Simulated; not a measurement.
# Rb2I6V2, r2SCAN: a self-consistent calculation at fixed positions

Program: an electronic-structure code (development build), plane waves with its own PAW datasets. The cell is a known structure type with other elements put in, at an estimated volume. It was generated, and needn't be a real material.

## Input

Lengths are in Å, energies in eV and positions fractional. Keys for the starting density, mixing and convergence are left out.

```yaml
crystal:
  lattice:
    - [4.0871, 7.079064, 0.0]
    - [-4.0871, 7.079064, 0.0]
    - [0.0, 0.0, 6.815858]
  atoms:
    - { symbol: Rb, position: [0.3333, 0.3334, 0.25] }
    - { symbol: Rb, position: [0.6666, 0.6667, 0.75] }
    - { symbol: I, position: [0.169, 0.662, 0.75] }
    - { symbol: I, position: [0.338, 0.831, 0.25] }
    - { symbol: I, position: [0.169, 0.169, 0.75] }
    - { symbol: I, position: [0.831, 0.338, 0.25] }
    - { symbol: I, position: [0.662, 0.169, 0.75] }
    - { symbol: I, position: [0.831, 0.831, 0.25] }
    - { symbol: V, position: [0.0, 0.0, 0.0] }
    - { symbol: V, position: [0.0, 0.0, 0.5] }
kpoints:
  mp_grid: { grid: [3, 3, 3], shift: [0.0, 0.0, 0.5] }
magnetization:
  spin_polarized: false
scf:
  occupations: { method: fermi_dirac, width: 0.0224 }
  lower_state_search: "off"
hamiltonian:
  pseudopotentials: { kind: paw }
  xc: r2scan
basis:
  ecutwfc: 500
```

## Result

- Free energy: -57565.3370 eV per cell, -5756.5337 eV per atom (its zero depends on the PAW datasets)
- Energy extrapolated to zero smearing: -57565.3071 eV per cell
- Valence electrons: 146
- k-points at the start of the run: 8
- Spin: not polarised

Electrons near each atom are the smooth valence density's integral over a sphere (radii in Å: Rb 1.40, I 1.40, V 1.40). The spheres may overlap, only waves up to 11 Å⁻¹ are summed, and the values aren't ionic charges.

| Atom | Electrons |
|---|---|
| Rb 1 | 7.42 |
| Rb 2 | 7.42 |
| I 3 | 15.12 |
| I 4 | 15.12 |
| I 5 | 15.12 |
| I 6 | 15.12 |
| I 7 | 15.12 |
| I 8 | 15.12 |
| V 9 | 11.66 |
| V 10 | 11.66 |

Long-wave Fourier components of the smooth valence density, as the integral over the cell of the density times exp(-iG·r), in electrons:

| h k l | d, Å | Re | Im |
|---|---|---|---|
| 0 1 0 | 7.079 | 29.8 | 0.00 |
| 1 0 0 | 7.079 | 29.8 | 0.00 |
| 1 1 0 | 7.079 | 29.8 | 0.00 |
| 0 1 1 | 4.910 | 13.6 | 0.00 |
| 0 1 -1 | 4.910 | -13.6 | 0.00 |
| 1 0 1 | 4.910 | 13.6 | 0.00 |
| 1 0 -1 | 4.910 | -13.6 | 0.00 |
| 1 1 1 | 4.910 | -13.6 | 0.00 |
| 1 1 -1 | 4.910 | 13.6 | 0.00 |
| 1 -1 0 | 4.087 | 5.71 | 0.01 |
| 1 2 0 | 4.087 | 5.71 | 0.00 |
| 2 1 0 | 4.087 | 5.71 | 0.00 |
| 0 2 0 | 3.539 | -21.0 | 0.00 |
| 2 0 0 | 3.539 | -21.0 | 0.00 |

A later search on this cell and these settings reached a state 7.9 meV per atom lower, so the state above isn't the ground state.
